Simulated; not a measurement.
# KZn4P3, r2SCAN: a self-consistent calculation at fixed positions

Program: an electronic-structure code (development build), plane waves with its own PAW datasets. The cell is a known structure type with other elements put in, at an estimated volume, with no exact symmetry. It was generated, and needn't be a real material.

## Input

Lengths are in Å, energies in eV and positions fractional. Keys for the starting density, mixing and convergence are left out.

```yaml
crystal:
  lattice:
    - [4.10706887, 0.00720998, 0.00114882]
    - [-2.04729052, 3.5627581, 0.00874404]
    - [-0.00092755, -2.34726495, 11.55467347]
  atoms:
    - { symbol: K, position: [0.443827, 0.997147, 0.508802] }
    - { symbol: Zn, position: [0.333985, 0.581132, 0.904777] }
    - { symbol: Zn, position: [0.696698, 0.392663, 0.075731] }
    - { symbol: Zn, position: [0.221332, 0.313124, 0.289348] }
    - { symbol: Zn, position: [0.873791, 0.799249, 0.732181] }
    - { symbol: P, position: [0.258951, 0.474774, 0.702199] }
    - { symbol: P, position: [0.734507, 0.488989, 0.276699] }
    - { symbol: P, position: [0.97779, 0.933924, 0.990661] }
kpoints:
  mp_grid: { grid: [5, 5, 2], shift: [0.0, 0.0, 0.5] }
magnetization:
  spin_polarized: false
scf:
  occupations: { method: fermi_dirac }
  lower_state_search: "off"
hamiltonian:
  pseudopotentials: { kind: paw }
  xc: r2scan
basis:
  ecutwfc: 500
```

## Result

- Free energy: -17123.5181 eV per cell, -2140.4398 eV per atom (its zero depends on the PAW datasets)
- Energy extrapolated to zero smearing: -17123.5128 eV per cell
- Valence electrons: 72
- k-points at the start of the run: 25
- Spin: not polarised

Electrons near each atom are the smooth valence density's integral over a sphere (radii in Å: K 1.40, Zn 1.40, P 1.39). The spheres may overlap, only waves up to 11 Å⁻¹ are summed, and the values aren't ionic charges.

| Atom | Electrons |
|---|---|
| K 1 | 7.86 |
| Zn 2 | 11.26 |
| Zn 3 | 11.25 |
| Zn 4 | 11.65 |
| Zn 5 | 11.34 |
| P 6 | 4.74 |
| P 7 | 5.07 |
| P 8 | 4.59 |

Long-wave Fourier components of the smooth valence density, as the integral over the cell of the density times exp(-iG·r), in electrons:

| h k l | d, Å | Re | Im |
|---|---|---|---|
| 0 0 1 | 11.561 | 9.84 | 2.11 |
| 0 0 2 | 5.780 | -5.60 | 2.62 |
| 0 0 3 | 3.854 | 9.18 | 0.12 |
| 1 0 0 | 3.547 | -2.97 | -3.33 |
| 0 1 -1 | 3.546 | 7.04 | -4.66 |
| 1 -1 0 | 3.536 | 10.5 | -1.31 |
| 0 1 0 | 3.497 | -12.6 | -0.34 |
| 1 0 -1 | 3.490 | 2.16 | 1.70 |
| 1 -1 1 | 3.480 | -2.51 | 2.47 |
| 1 0 1 | 3.300 | -2.03 | 8.49 |
| 0 1 -2 | 3.292 | 7.87 | 2.36 |
| 1 -1 -1 | 3.291 | 6.24 | -2.22 |
| 0 1 1 | 3.178 | -34.9 | 5.76 |
| 1 0 -2 | 3.167 | -30.0 | 3.31 |

This state isn't known to be the ground state.
